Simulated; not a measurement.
# Tl2Na2S2, PBE: a self-consistent calculation at fixed positions

Program: an electronic-structure code (development build), plane waves with its own PAW datasets. The cell is a known structure type with other elements put in, then strained and with its atoms displaced. It was generated, and needn't be a real material.

## Input

Lengths are in Å, energies in eV and positions fractional. Keys for the starting density, mixing and convergence are left out.

```yaml
crystal:
  lattice:
    - [4.376569, 0.002048, -0.003296]
    - [0.002048, 4.34279, -0.004567]
    - [-0.005305, -0.007351, 7.044553]
  atoms:
    - { symbol: Tl, position: [0.973951, 0.497975, 0.657712] }
    - { symbol: Tl, position: [0.467731, 0.010585, 0.342778] }
    - { symbol: Na, position: [0.013693, 0.959812, 0.999947] }
    - { symbol: Na, position: [0.519975, 0.488401, 0.995159] }
    - { symbol: S, position: [0.011417, 0.498833, 0.207079] }
    - { symbol: S, position: [0.51909, 0.979658, 0.791498] }
kpoints:
  mp_grid: { grid: [4, 4, 3], shift: [0.5, 0.5, 0.5] }
magnetization:
  spin_polarized: false
scf:
  occupations: { method: fermi_dirac, width: 0.0686 }
  lower_state_search: "off"
hamiltonian:
  pseudopotentials: { kind: paw }
  xc: pbe
basis:
  ecutwfc: 420
```

## Result

- Free energy: -27668.4921 eV per cell, -4611.4153 eV per atom (its zero depends on the PAW datasets)
- Energy extrapolated to zero smearing: -27668.4921 eV per cell
- Valence electrons: 56
- k-points at the start of the run: 24
- Spin: not polarised

Electrons near each atom are the smooth valence density's integral over a sphere (radii in Å: Tl 1.40, Na 1.40, S 1.32). The spheres may overlap, only waves up to 11 Å⁻¹ are summed, and the values aren't ionic charges.

| Atom | Electrons |
|---|---|
| Tl 1 | 11.20 |
| Tl 2 | 11.19 |
| Na 3 | 8.56 |
| Na 4 | 8.55 |
| S 5 | 5.31 |
| S 6 | 5.31 |

Long-wave Fourier components of the smooth valence density, as its integral over the cell times exp(-iG·r), in electrons:

| h k l | d, Å | Re | Im |
|---|---|---|---|
| 0 0 1 | 7.045 | 6.99 | 0.28 |
| 1 0 0 | 4.377 | 0.12 | 0.14 |
| 0 1 0 | 4.343 | -0.27 | 1.11 |
| 1 0 -1 | 3.720 | 3.30 | -6.05 |
| 1 0 1 | 3.715 | -3.17 | 7.06 |
| 0 1 -1 | 3.700 | 0.56 | 8.94 |
| 0 1 1 | 3.693 | -1.08 | -5.42 |
| 0 0 2 | 3.522 | 1.78 | 0.40 |
| 1 1 0 | 3.084 | -6.34 | -1.27 |
| 1 -1 0 | 3.081 | -6.49 | -5.57 |
| 1 1 -1 | 2.828 | 18.3 | 1.66 |
| 1 -1 1 | 2.824 | 17.2 | -1.67 |
| 1 1 1 | 2.823 | 19.0 | 2.07 |
| 1 -1 -1 | 2.823 | 19.2 | -1.89 |

This state isn't known to be the ground state.
